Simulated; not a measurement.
# Li3TbTl2, PBE: a self-consistent calculation at fixed positions

Program: an electronic-structure code (development build), plane waves with its own PAW datasets. The cell is a known structure type with other elements put in, then strained and with its atoms displaced. It was generated, and needn't be a real material.

## Input

Lengths are in Å, energies in eV and positions fractional. Keys for the starting density, mixing and convergence are left out.

```yaml
crystal:
  lattice:
    - [4.614701, -0.004277, 0.002369]
    - [-2.311055, 4.027768, 0.12913]
    - [0.00375, 0.238225, 7.182042]
  atoms:
    - { symbol: Li, position: [0.306095, 0.655263, 0.639713] }
    - { symbol: Li, position: [0.685588, 0.350527, 0.352539] }
    - { symbol: Li, position: [0.981085, 0.975744, 0.506386] }
    - { symbol: Tb, position: [0.035508, 0.010481, 0.988405] }
    - { symbol: Tl, position: [0.34146, 0.697496, 0.237003] }
    - { symbol: Tl, position: [0.659245, 0.304614, 0.782191] }
kpoints:
  mp_grid: { grid: [5, 5, 3], shift: [0.5, 0.0, 0.5] }
magnetization:
  spin_polarized: false
scf:
  occupations: { method: fermi_dirac }
  lower_state_search: "off"
hamiltonian:
  pseudopotentials: { kind: paw }
  xc: pbe
basis:
  ecutwfc: 420
```

## Result

- Free energy: -33442.1494 eV per cell, -5573.6916 eV per atom (its zero depends on the PAW datasets)
- Energy extrapolated to zero smearing: -33441.6939 eV per cell
- Valence electrons: 54
- k-points at the start of the run: 38
- Spin: not polarised

Electrons near each atom are the smooth valence density's integral over a sphere (radii in Å: Li 1.40, Tb 1.40, Tl 1.40). The spheres may overlap, only waves up to 11 Å⁻¹ are summed, and the values aren't ionic charges.

| Atom | Electrons |
|---|---|
| Li 1 | 2.70 |
| Li 2 | 2.69 |
| Li 3 | 2.57 |
| Tb 4 | 16.88 |
| Tl 5 | 11.39 |
| Tl 6 | 11.43 |

Long-wave Fourier components of the smooth valence density, as its integral over the cell times exp(-iG·r), in electrons:

| h k l | d, Å | Re | Im |
|---|---|---|---|
| 0 0 1 | 7.171 | 14.3 | 1.08 |
| 0 1 0 | 4.019 | 7.69 | -0.51 |
| 1 -1 0 | 4.005 | 2.58 | -2.43 |
| 1 0 0 | 3.999 | 4.47 | -2.87 |
| 0 1 1 | 3.608 | 24.6 | -1.12 |
| 0 0 2 | 3.585 | -1.58 | 3.61 |
| 1 -1 -1 | 3.545 | 0.64 | -3.83 |
| 1 0 1 | 3.543 | 0.03 | -1.01 |
| 1 -1 1 | 3.451 | 20.4 | -1.64 |
| 1 0 -1 | 3.444 | 20.1 | -3.34 |
| 0 1 -1 | 3.412 | -0.78 | -3.14 |
| 0 1 2 | 2.767 | 23.1 | 0.18 |
| 1 0 2 | 2.715 | 13.0 | -1.40 |
| 1 -1 -2 | 2.714 | 14.0 | -2.56 |

This state isn't known to be the ground state.
